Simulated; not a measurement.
# Ge2Cd2Na4, PBE: a self-consistent calculation at fixed positions

Program: an electronic-structure code (development build), plane waves with its own PAW datasets. The cell is a known structure type with other elements put in, then strained and with its atoms displaced. It was generated, and needn't be a real material.

## Input

Lengths are in Å, energies in eV and positions fractional. Keys for the starting density, mixing and convergence are left out.

```yaml
crystal:
  lattice:
    - [4.508663, 3.776377, 0.036952]
    - [4.59438, -3.882568, 0.153016]
    - [-0.113668, 0.086037, -5.50903]
  atoms:
    - { symbol: Ge, position: [0.780038, 0.238252, 0.740245] }
    - { symbol: Ge, position: [0.253577, 0.762704, 0.266931] }
    - { symbol: Cd, position: [0.512101, 0.493358, 0.012903] }
    - { symbol: Cd, position: [0.488134, 0.511641, 0.482231] }
    - { symbol: Na, position: [0.295735, 0.036018, 0.747404] }
    - { symbol: Na, position: [0.703298, 0.954314, 0.243038] }
    - { symbol: Na, position: [0.030559, 0.307812, 0.259066] }
    - { symbol: Na, position: [0.96107, 0.685818, 0.749848] }
kpoints:
  mp_grid: { grid: [3, 3, 3], shift: [0.0, 0.0, 0.0] }
magnetization:
  spin_polarized: false
scf:
  occupations: { method: fermi_dirac }
  lower_state_search: "off"
hamiltonian:
  pseudopotentials: { kind: paw }
  xc: pbe
basis:
  ecutwfc: 420
```

## Result

- Free energy: -31044.3772 eV per cell, -3880.5471 eV per atom (its zero depends on the PAW datasets)
- Energy extrapolated to zero smearing: -31044.3512 eV per cell
- Valence electrons: 104
- k-points at the start of the run: 14
- Spin: not polarised

Electrons near each atom are the smooth valence density's integral over a sphere (radii in Å: Ge 1.40, Cd 1.40, Na 1.40). The spheres may overlap, only waves up to 11 Å⁻¹ are summed, and the values aren't ionic charges.

| Atom | Electrons |
|---|---|
| Ge 1 | 12.95 |
| Ge 2 | 13.21 |
| Cd 3 | 19.02 |
| Cd 4 | 19.08 |
| Na 5 | 8.25 |
| Na 6 | 8.26 |
| Na 7 | 8.27 |
| Na 8 | 8.26 |

Long-wave Fourier components of the smooth valence density, as its integral over the cell times exp(-iG·r), in electrons:

| h k l | d, Å | Re | Im |
|---|---|---|---|
| 0 1 0 | 5.921 | -24.0 | 0.89 |
| 1 0 0 | 5.795 | -22.2 | 0.22 |
| 0 0 1 | 5.504 | -2.29 | -3.29 |
| 1 1 0 | 4.548 | 40.0 | -3.77 |
| 0 1 -1 | 4.135 | -12.6 | -4.67 |
| 1 0 -1 | 3.997 | 10.7 | -1.97 |
| 1 0 1 | 3.984 | -11.9 | 8.71 |
| 0 1 1 | 3.934 | 12.5 | 1.00 |
| 1 -1 0 | 3.827 | 5.91 | 2.69 |
| 1 1 -1 | 3.579 | -2.16 | 3.38 |
| 1 1 1 | 3.437 | -1.07 | -2.60 |
| 1 -1 1 | 3.188 | 25.7 | -6.43 |
| 1 -1 -1 | 3.099 | -21.9 | -1.09 |
| 0 2 0 | 2.961 | 9.50 | -0.40 |

This state isn't known to be the ground state.
